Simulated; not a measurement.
# Ga2C2Sr, PBE: a self-consistent calculation at fixed positions

Program: an electronic-structure code (development build), plane waves with its own PAW datasets. The cell is a known structure type with other elements put in, then strained and with its atoms displaced. It was generated, and needn't be a real material.

## Input

Lengths are in Å, energies in eV and positions fractional. Keys for the starting density, mixing and convergence are left out.

```yaml
crystal:
  lattice:
    - [2.153539, 3.736247, 0.020113]
    - [-2.187515, 3.755863, -0.012866]
    - [0.035274, 0.004476, 4.609036]
  atoms:
    - { symbol: Ga, position: [0.318424, 0.34401, 0.468897] }
    - { symbol: Ga, position: [0.677131, 0.658577, 0.532806] }
    - { symbol: C, position: [0.338206, 0.328047, 0.085742] }
    - { symbol: C, position: [0.659097, 0.658567, 0.89846] }
    - { symbol: Sr, position: [0.002505, 0.019067, 0.025352] }
kpoints:
  mp_grid: { grid: [5, 5, 4], shift: [0.0, 0.0, 0.0] }
magnetization:
  spin_polarized: false
scf:
  occupations: { method: fermi_dirac }
  lower_state_search: "off"
hamiltonian:
  pseudopotentials: { kind: paw }
  xc: pbe
basis:
  ecutwfc: 420
```

## Result

- Free energy: -11603.9818 eV per cell, -2320.7964 eV per atom (its zero depends on the PAW datasets)
- Energy extrapolated to zero smearing: -11603.9395 eV per cell
- Valence electrons: 44
- k-points at the start of the run: 51
- Spin: not polarised

Electrons near each atom are the smooth valence density's integral over a sphere (radii in Å: Ga 1.40, C 1.06, Sr 1.40). The spheres may overlap, only waves up to 11 Å⁻¹ are summed, and the values aren't ionic charges.

| Atom | Electrons |
|---|---|
| Ga 1 | 12.65 |
| Ga 2 | 12.82 |
| C 3 | 3.64 |
| C 4 | 3.69 |
| Sr 5 | 8.32 |

Long-wave Fourier components of the smooth valence density, as its integral over the cell times exp(-iG·r), in electrons:

| h k l | d, Å | Re | Im |
|---|---|---|---|
| 0 0 1 | 4.609 | -9.06 | -0.73 |
| 0 1 0 | 3.771 | -8.24 | -0.74 |
| 1 1 0 | 3.746 | -7.31 | -1.01 |
| 1 0 0 | 3.741 | -5.88 | -0.23 |
| 0 1 -1 | 2.936 | 17.5 | 0.14 |
| 1 0 1 | 2.925 | 4.55 | -1.00 |
| 1 1 1 | 2.910 | 16.9 | -1.26 |
| 1 1 -1 | 2.904 | 6.47 | 0.16 |
| 0 1 1 | 2.901 | 6.86 | -1.71 |
| 1 0 -1 | 2.885 | 15.2 | 0.84 |
| 0 0 2 | 2.304 | 18.3 | -1.05 |
| 1 2 0 | 2.173 | 20.2 | -0.43 |
| 1 -1 0 | 2.170 | 20.1 | 0.50 |
| 2 1 0 | 2.156 | 20.0 | 0.06 |

This state isn't known to be the ground state.
